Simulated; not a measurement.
# NbIr, PBE: a self-consistent calculation at fixed positions

Program: an electronic-structure code (development build), plane waves with its own PAW datasets. The system is an isolated atom, molecule or cluster in a periodic box.

## Input

Lengths are in Å, energies in eV and positions fractional. Keys for the starting density, mixing and convergence are left out.

```yaml
crystal:
  lattice:
    - [10.085137, 0.0, 0.0]
    - [0.0, 8.478376, 0.0]
    - [0.0, 0.0, 8.958042]
  atoms:
    - { symbol: Nb, position: [0.219059, 0.412053, 0.63107] }
    - { symbol: Ir, position: [0.060328, 0.626107, 0.885926] }
kpoints:
  mp_grid: { grid: [1, 1, 1], shift: [0.0, 0.0, 0.0] }
magnetization:
  spin_polarized: false
scf:
  occupations: { method: fermi_dirac }
  lower_state_search: "off"
hamiltonian:
  pseudopotentials: { kind: paw }
  xc: pbe
basis:
  ecutwfc: 420
```

## Result

- Free energy: -16473.2510 eV per cell, -8236.6255 eV per atom (its zero depends on the PAW datasets)
- Energy extrapolated to zero smearing: -16472.8831 eV per cell
- Valence electrons: 30
- k-points at the start of the run: 1
- Spin: not polarised

Electrons near each atom are the smooth valence density's integral over a sphere (radii in Å: Nb 1.40, Ir 1.40). The spheres may overlap, only waves up to 11 Å⁻¹ are summed, and the values aren't ionic charges.

| Atom | Electrons |
|---|---|
| Nb 1 | 10.85 |
| Ir 2 | 15.35 |

Long-wave Fourier components of the smooth valence density, as its integral over the cell times exp(-iG·r), in electrons:

| h k l | d, Å | Re | Im |
|---|---|---|---|
| 1 0 0 | 10.085 | 17.5 | -17.7 |
| 0 0 1 | 8.958 | 4.23 | 19.3 |
| 0 1 0 | 8.478 | -21.1 | 5.33 |
| 1 0 1 | 6.697 | 20.7 | 13.8 |
| 1 0 -1 | 6.697 | -2.57 | -8.04 |
| 1 1 0 | 6.490 | -13.2 | 21.8 |
| 1 -1 0 | 6.490 | -10.2 | 4.25 |
| 0 1 1 | 6.158 | -4.67 | -2.08 |
| 0 1 -1 | 6.158 | 1.13 | 25.2 |
| 1 1 1 | 5.255 | -13.6 | -3.85 |
| 1 1 -1 | 5.255 | 14.4 | 13.4 |
| 1 -1 1 | 5.255 | -15.3 | -16.5 |
| 1 -1 -1 | 5.255 | -8.80 | -4.44 |
| 2 0 0 | 5.043 | 0.95 | -13.4 |

This state isn't known to be the ground state.
